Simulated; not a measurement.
# LuO6RuBa2, a composed functional: a self-consistent calculation at fixed positions

Program: an electronic-structure code (development build), plane waves with its own PAW datasets. The cell is strained, with displaced atoms. It was generated, and needn't be a real material.

## Input

Lengths are in Å, energies in eV and positions fractional. Keys for the starting density, mixing and convergence are left out.

```yaml
crystal:
  lattice:
    - [0.003466, 4.104126, 4.052262]
    - [4.114076, -0.031388, 4.087116]
    - [4.101358, 4.126261, -0.01867]
  atoms:
    - { symbol: Lu, position: [0.994365, 0.045873, 0.975273] }
    - { symbol: O, position: [0.745471, 0.259153, 0.262168] }
    - { symbol: O, position: [0.25176, 0.738646, 0.285253] }
    - { symbol: O, position: [0.254345, 0.724927, 0.750668] }
    - { symbol: O, position: [0.762163, 0.252172, 0.745197] }
    - { symbol: O, position: [0.278912, 0.262719, 0.742839] }
    - { symbol: O, position: [0.718393, 0.724031, 0.273346] }
    - { symbol: Ru, position: [0.511619, 0.476916, 0.532458] }
    - { symbol: Ba, position: [0.240147, 0.249751, 0.283144] }
    - { symbol: Ba, position: [0.727725, 0.740555, 0.772866] }
kpoints:
  mp_grid: { grid: [4, 4, 4], shift: [0.5, 0.0, 0.5] }
magnetization:
  spin_polarized: false
scf:
  occupations: { method: fermi_dirac }
  lower_state_search: "off"
hamiltonian:
  pseudopotentials: { kind: paw }
  xc:
    exchange: { pbe: { weight: 1.0, kappa: 0.701, mu: 0.2798 } }
    correlation: pbesol
basis:
  ecutwfc: 420
```

## Result

- Free energy: -36217.9667 eV per cell, -3621.7967 eV per atom (its zero depends on the PAW datasets)
- Energy extrapolated to zero smearing: -36217.8449 eV per cell
- Valence electrons: 97
- k-points at the start of the run: 32
- Spin: not polarised

Electrons near each atom are the smooth valence density's integral over a sphere (radii in Å: Lu 1.40, O 0.95, Ru 1.40, Ba 1.40). The spheres may overlap, only waves up to 11 Å⁻¹ are summed, and the values aren't ionic charges.

| Atom | Electrons |
|---|---|
| Lu 1 | 23.61 |
| O 2 | 5.73 |
| O 3 | 5.63 |
| O 4 | 5.71 |
| O 5 | 5.84 |
| O 6 | 5.82 |
| O 7 | 5.70 |
| Ru 8 | 16.20 |
| Ba 9 | 7.41 |
| Ba 10 | 7.41 |

Long-wave Fourier components of the smooth valence density, as its integral over the cell times exp(-iG·r), in electrons:

| h k l | d, Å | Re | Im |
|---|---|---|---|
| 0 1 0 | 4.771 | 4.35 | -7.82 |
| 0 0 1 | 4.751 | 5.20 | 5.93 |
| 1 1 1 | 4.722 | 5.50 | -0.47 |
| 1 0 0 | 4.717 | 5.95 | 1.52 |
| 1 0 1 | 4.131 | 30.7 | 1.98 |
| 0 1 1 | 4.106 | 31.3 | -2.67 |
| 1 1 0 | 4.079 | 31.3 | -5.68 |
| 0 1 -1 | 2.921 | 21.8 | -3.91 |
| 1 -1 0 | 2.915 | 22.7 | 4.66 |
| 1 1 2 | 2.909 | 23.2 | -1.84 |
| 1 2 1 | 2.899 | 23.0 | -7.95 |
| 1 0 -1 | 2.888 | 23.4 | 0.50 |
| 2 1 1 | 2.884 | 24.0 | -1.15 |
| 1 -1 1 | 2.498 | 6.26 | 10.3 |

This state isn't known to be the ground state.
